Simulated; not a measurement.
# PdAlF5, r2SCAN with spin-orbit coupling: a self-consistent calculation at fixed positions

Program: an electronic-structure code (development build), plane waves with its own PAW datasets. The cell is a known structure type with other elements put in, then strained and with its atoms displaced. It was generated, and needn't be a real material.

## Input

Lengths are in Å, energies in eV and positions fractional. Keys for the starting density, mixing and convergence are left out.

```yaml
crystal:
  lattice:
    - [0.023879, -0.033287, 3.589411]
    - [3.626255, -2.940716, 1.847961]
    - [3.683458, 3.03696, -1.798976]
  atoms:
    - { symbol: Pd, position: [0.035695, 0.98125, 0.034695], spin: 1, spin_axis: [0.72201, 0.59528, -0.35262] }
    - { symbol: Al, position: [0.998053, 0.528601, 0.5038] }
    - { symbol: F, position: [0.975982, 0.740699, 0.761777] }
    - { symbol: F, position: [0.054081, 0.276588, 0.247341] }
    - { symbol: F, position: [0.455645, 0.498458, 0.489678] }
    - { symbol: F, position: [0.690618, 0.81409, 0.22266] }
    - { symbol: F, position: [0.276281, 0.200478, 0.761092] }
kpoints:
  mp_grid: { grid: [6, 4, 4], shift: [0.0, 0.5, 0.5] }
magnetization:
  noncollinear: true
  spin_orbit: true
scf:
  occupations: { method: gaussian, width: 0.0221 }
hamiltonian:
  pseudopotentials: { kind: paw_fr }
  xc: r2scan
basis:
  ecutwfc: 500
```

## Result

- Free energy: -11570.2525 eV per cell, -1652.8932 eV per atom (its zero depends on the PAW datasets)
- Energy extrapolated to zero smearing: -11570.2525 eV per cell
- Valence electrons: 56
- k-points at the start of the run: 96
- Spin: spinor wavefunctions
- Total spin moment of the cell: about (0.0, 0.0, 0.0) μB

Electrons near each atom are the smooth valence density's integral over a sphere (radii in Å: Pd 1.40, Al 1.40, F 0.96). The spheres may overlap, only waves up to 11 Å⁻¹ are summed, and the values aren't ionic charges. The spin moments are the program's own, under a smooth weight round each atom that overlaps its neighbours', so an atom can show some of a neighbour's spin and they needn't add up to the total.

| Atom | Electrons | Spin moment (x, y, z), μB |
|---|---|---|
| Pd 1 | 17.54 | 0.00, 0.01, 0.01 |
| Al 2 | 5.75 | 0.00, 0.00, 0.00 |
| F 3 | 6.87 | -0.01, -0.01, 0.01 |
| F 4 | 6.84 | -0.01, -0.01, 0.01 |
| F 5 | 6.89 | 0.00, 0.00, 0.00 |
| F 6 | 6.88 | 0.02, 0.02, -0.01 |
| F 7 | 6.81 | 0.00, 0.00, 0.00 |

Long-wave Fourier components of the smooth valence density, as its integral over the cell times exp(-iG·r), in electrons:

| h k l | d, Å | Re | Im |
|---|---|---|---|
| 0 0 1 | 4.672 | 8.71 | -3.43 |
| 0 1 0 | 4.550 | 9.79 | 1.64 |
| 0 1 1 | 3.654 | 19.4 | 0.04 |
| 1 1 0 | 3.239 | 1.79 | 0.40 |
| 1 0 -1 | 3.204 | 9.19 | 0.37 |
| 1 1 -1 | 3.098 | 14.6 | -1.23 |
| 1 0 0 | 3.046 | 14.2 | -5.54 |
| 0 1 -1 | 2.971 | 17.6 | 4.04 |
| 1 1 1 | 2.369 | -4.57 | -3.19 |
| 1 0 -2 | 2.366 | -4.13 | 1.57 |
| 1 2 0 | 2.361 | -7.33 | 0.30 |
| 0 0 2 | 2.336 | -5.33 | -3.68 |
| 1 -1 -1 | 2.311 | -8.97 | -2.45 |
| 0 1 2 | 2.275 | 3.12 | -3.54 |

This state isn't known to be the ground state.
